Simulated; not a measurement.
# Pt4Zr4Ge4, PBE: a self-consistent calculation at fixed positions

Program: an electronic-structure code (development build), plane waves with its own PAW datasets. The cell is a slab in vacuum. It was generated, and needn't be a real material.

## Input

Lengths are in Å, energies in eV and positions fractional. Keys for the starting density, mixing and convergence are left out.

```yaml
crystal:
  lattice:
    - [4.037823, 0.0, 0.0]
    - [0.221204, -6.382689, 0.0]
    - [0.0, 0.0, 18.540948]
  atoms:
    - { symbol: Pt, position: [0.204759, 0.180641, 0.089732] }
    - { symbol: Pt, position: [0.626549, 0.360335, 0.286847] }
    - { symbol: Pt, position: [0.208096, 0.677051, 0.237069] }
    - { symbol: Pt, position: [0.792735, 0.865125, 0.043103] }
    - { symbol: Zr, position: [0.122446, 0.051931, 0.354119] }
    - { symbol: Zr, position: [0.808876, 0.429141, 0.137335] }
    - { symbol: Zr, position: [0.142959, 0.536137, 0.409724] }
    - { symbol: Zr, position: [0.616229, 0.97144, 0.21307] }
    - { symbol: Ge, position: [0.208597, 0.236957, 0.226726] }
    - { symbol: Ge, position: [0.760616, 0.271459, 0.019376] }
    - { symbol: Ge, position: [0.245208, 0.76103, 0.119774] }
    - { symbol: Ge, position: [0.637333, 0.783155, 0.323787] }
kpoints:
  mp_grid: { grid: [5, 3, 1], shift: [0.5, 0.5, 0.0] }
magnetization:
  spin_polarized: false
scf:
  occupations: { method: fermi_dirac }
  lower_state_search: "off"
hamiltonian:
  pseudopotentials: { kind: paw }
  xc: pbe
basis:
  ecutwfc: 420
```

## Result

- Free energy: -84005.0724 eV per cell, -7000.4227 eV per atom (its zero depends on the PAW datasets)
- Energy extrapolated to zero smearing: -84004.9006 eV per cell
- Valence electrons: 176
- k-points at the start of the run: 8
- Spin: not polarised

Electrons near each atom are the smooth valence density's integral over a sphere (radii in Å: Pt 1.40, Zr 1.40, Ge 1.40). The spheres may overlap, only waves up to 11 Å⁻¹ are summed, and the values aren't ionic charges.

| Atom | Electrons |
|---|---|
| Pt 1 | 17.35 |
| Pt 2 | 17.24 |
| Pt 3 | 17.31 |
| Pt 4 | 16.89 |
| Zr 5 | 9.99 |
| Zr 6 | 10.44 |
| Zr 7 | 9.79 |
| Zr 8 | 10.49 |
| Ge 9 | 13.94 |
| Ge 10 | 13.21 |
| Ge 11 | 13.50 |
| Ge 12 | 13.41 |

Long-wave Fourier components of the smooth valence density, as its integral over the cell times exp(-iG·r), in electrons:

| h k l | d, Å | Re | Im |
|---|---|---|---|
| 0 0 1 | 18.541 | 42.5 | -122 |
| 0 0 2 | 9.271 | -26.9 | -24.1 |
| 0 1 0 | 6.383 | 3.61 | -4.11 |
| 0 0 3 | 6.180 | 22.1 | -11.3 |
| 0 1 1 | 6.035 | 14.7 | -7.72 |
| 0 1 -1 | 6.035 | 13.4 | -11.2 |
| 0 1 2 | 5.257 | 4.50 | -13.1 |
| 0 1 -2 | 5.257 | 14.9 | 3.60 |
| 0 0 4 | 4.635 | 8.98 | -31.0 |
| 0 1 3 | 4.440 | 10.7 | -12.1 |
| 0 1 -3 | 4.440 | 6.55 | 5.75 |
| 1 0 0 | 4.035 | 5.42 | -4.52 |
| 1 0 1 | 3.943 | -6.25 | 12.4 |
| 1 0 -1 | 3.943 | 20.0 | 7.25 |

This state isn't known to be the ground state.
